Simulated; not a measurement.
# Lu, B3LYP: a self-consistent calculation at fixed positions

Program: an electronic-structure code (development build), plane waves with its own PAW datasets. The system is an isolated atom, molecule or cluster in a periodic box.

## Input

Lengths are in Å, energies in eV and positions fractional. Keys for the starting density, mixing and convergence are left out.

```yaml
crystal:
  lattice:
    - [10.159388, 0.0, 0.0]
    - [0.0, 10.112307, 0.0]
    - [0.0, 0.0, 10.106203]
  atoms:
    - { symbol: Lu, position: [0.5, 0.5, 0.5], spin: 1.0 }
kpoints:
  mp_grid: { grid: [1, 1, 1], shift: [0, 0, 0] }
magnetization:
  spin_polarized: true
scf:
  occupations: { method: fermi_dirac }
hamiltonian:
  pseudopotentials: { kind: paw }
  xc: b3lyp
basis:
  ecutwfc: 420
```

## Result

- Free energy: -14741.1276 eV per cell, -14741.1276 eV per atom (its zero depends on the PAW datasets)
- Energy extrapolated to zero smearing: -14741.1274 eV per cell
- Valence electrons: 25
- k-points at the start of the run: 1
- Spin: collinear
- Total spin moment of the cell: about 1.0 μB

Electrons near each atom are the smooth valence density's integral over a sphere (radii in Å: Lu 1.40). The spheres may overlap, only waves up to 11 Å⁻¹ are summed, and the values aren't ionic charges. The spin moments are the program's own, from other spheres that don't overlap.

| Atom | Electrons | Spin moment, μB |
|---|---|---|
| Lu 1 | 22.72 | 0.99 |

Long-wave Fourier components of the smooth valence density, as its integral over the cell times exp(-iG·r), in electrons:

| h k l | d, Å | Re | Im |
|---|---|---|---|
| 1 0 0 | 10.159 | -23.9 | 0.00 |
| 0 1 0 | 10.112 | -23.8 | 0.00 |
| 0 0 1 | 10.106 | -23.8 | 0.00 |
| 1 1 0 | 7.167 | 22.9 | 0.00 |
| 1 -1 0 | 7.167 | 22.9 | 0.00 |
| 1 0 1 | 7.165 | 22.9 | 0.00 |
| 1 0 -1 | 7.165 | 22.9 | 0.00 |
| 0 1 1 | 7.148 | 22.8 | 0.00 |
| 0 1 -1 | 7.148 | 22.8 | 0.00 |
| 1 1 1 | 5.846 | -22.0 | 0.00 |
| 1 1 -1 | 5.846 | -22.0 | 0.00 |
| 1 -1 1 | 5.846 | -22.0 | 0.00 |
| 1 -1 -1 | 5.846 | -22.0 | 0.00 |
| 2 0 0 | 5.080 | 21.4 | 0.00 |

This state isn't known to be the ground state.
